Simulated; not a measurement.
# Bi4Ag2, PBE: a self-consistent calculation at fixed positions

Program: an electronic-structure code (development build), plane waves with its own PAW datasets. The cell is a known structure type with other elements put in, then strained and with its atoms displaced. It was generated, and needn't be a real material.

## Input

Lengths are in Å, energies in eV and positions fractional. Keys for the starting density, mixing and convergence are left out.

```yaml
crystal:
  lattice:
    - [4.29363, 0.057228, -0.030017]
    - [0.057228, 4.270883, -0.013429]
    - [-0.061419, -0.027478, 8.836727]
  atoms:
    - { symbol: Bi, position: [0.992748, 0.009851, 0.014354] }
    - { symbol: Bi, position: [0.505364, 0.488749, 0.998033] }
    - { symbol: Bi, position: [0.512784, 0.004743, 0.640629] }
    - { symbol: Bi, position: [0.978677, 0.503301, 0.355756] }
    - { symbol: Ag, position: [0.493019, 0.003887, 0.279787] }
    - { symbol: Ag, position: [0.00271, 0.50952, 0.724526] }
kpoints:
  mp_grid: { grid: [4, 4, 2], shift: [0.0, 0.5, 0.5] }
magnetization:
  spin_polarized: false
scf:
  occupations: { method: fermi_dirac, width: 0.063 }
  lower_state_search: "off"
hamiltonian:
  pseudopotentials: { kind: paw }
  xc: pbe
basis:
  ecutwfc: 420
```

## Result

- Free energy: -64765.7355 eV per cell, -10794.2892 eV per atom (its zero depends on the PAW datasets)
- Energy extrapolated to zero smearing: -64765.7107 eV per cell
- Valence electrons: 98
- k-points at the start of the run: 16
- Spin: not polarised

Electrons near each atom are the smooth valence density's integral over a sphere (radii in Å: Bi 1.40, Ag 1.40). The spheres may overlap, only waves up to 11 Å⁻¹ are summed, and the values aren't ionic charges.

| Atom | Electrons |
|---|---|
| Bi 1 | 12.90 |
| Bi 2 | 12.90 |
| Bi 3 | 12.70 |
| Bi 4 | 12.71 |
| Ag 5 | 18.00 |
| Ag 6 | 17.97 |

Long-wave Fourier components of the smooth valence density, as its integral over the cell times exp(-iG·r), in electrons:

| h k l | d, Å | Re | Im |
|---|---|---|---|
| 0 0 1 | 8.836 | 3.97 | -1.17 |
| 0 0 2 | 4.418 | -12.4 | -0.99 |
| 1 0 0 | 4.292 | -0.05 | 2.17 |
| 0 1 0 | 4.270 | 0.03 | -0.96 |
| 1 0 -1 | 3.882 | 0.48 | -13.0 |
| 0 1 -1 | 3.853 | 0.27 | 13.2 |
| 1 0 1 | 3.840 | 0.63 | 12.2 |
| 0 1 1 | 3.835 | -1.48 | -15.8 |
| 1 0 -2 | 3.100 | -0.52 | -4.31 |
| 0 1 -2 | 3.079 | 0.57 | 7.16 |
| 1 1 0 | 3.068 | -25.4 | 0.88 |
| 0 1 2 | 3.061 | 0.34 | -10.1 |
| 1 0 2 | 3.058 | -0.94 | 6.15 |
| 1 -1 0 | 2.987 | -25.0 | -2.18 |

This state isn't known to be the ground state.
